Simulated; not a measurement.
# K2H2, PBE: a self-consistent calculation at fixed positions

Program: an electronic-structure code (development build), plane waves with its own PAW datasets. The cell is strained, with displaced atoms. It was generated, and needn't be a real material.

## Input

Lengths are in Å, energies in eV and positions fractional. Keys for the starting density, mixing and convergence are left out.

```yaml
crystal:
  lattice:
    - [-2.863025, -0.017677, 2.863301]
    - [2.870743, 0.010494, 2.87102]
    - [0.028171, 5.735283, -0.007183]
  atoms:
    - { symbol: K, position: [0.996232, 0.912348, 0.962098] }
    - { symbol: K, position: [0.538988, 0.506739, 0.503586] }
    - { symbol: H, position: [0.023904, 0.952834, 0.514083] }
    - { symbol: H, position: [0.490566, 0.482183, 0.991703] }
kpoints:
  mp_grid: { grid: [5, 5, 3], shift: [0.0, 0.5, 0.0] }
magnetization:
  spin_polarized: false
scf:
  occupations: { method: fermi_dirac }
  lower_state_search: "off"
hamiltonian:
  pseudopotentials: { kind: paw }
  xc: pbe
basis:
  ecutwfc: 420
```

## Result

- Free energy: -3107.9950 eV per cell, -776.9987 eV per atom (its zero depends on the PAW datasets)
- Energy extrapolated to zero smearing: -3107.9950 eV per cell
- Valence electrons: 20
- k-points at the start of the run: 38
- Spin: not polarised

Electrons near each atom are the smooth valence density's integral over a sphere (radii in Å: K 1.40, H 0.66). The spheres may overlap, only waves up to 11 Å⁻¹ are summed, and the values aren't ionic charges.

| Atom | Electrons |
|---|---|
| K 1 | 7.84 |
| K 2 | 7.83 |
| H 3 | 0.61 |
| H 4 | 0.60 |

Long-wave Fourier components of the smooth valence density, as its integral over the cell times exp(-iG·r), in electrons:

| h k l | d, Å | Re | Im |
|---|---|---|---|
| 0 0 1 | 5.735 | -0.20 | 2.05 |
| 0 1 0 | 4.060 | -0.96 | 3.73 |
| 1 0 0 | 4.049 | 0.18 | 1.45 |
| 0 1 1 | 3.322 | 7.56 | 3.21 |
| 1 0 -1 | 3.321 | 8.90 | -2.33 |
| 0 1 -1 | 3.306 | 8.93 | 1.18 |
| 1 0 1 | 3.294 | 8.76 | 0.08 |
| 0 0 2 | 2.868 | 10.8 | 1.95 |
| 1 1 0 | 2.867 | 10.4 | 1.52 |
| 1 -1 0 | 2.867 | 10.5 | -3.82 |
| 1 -1 -1 | 2.574 | -1.09 | -2.05 |
| 1 1 -1 | 2.567 | -0.08 | 2.46 |
| 1 1 1 | 2.562 | -1.16 | 4.54 |
| 1 -1 1 | 2.554 | 0.03 | 0.10 |

This state isn't known to be the ground state.
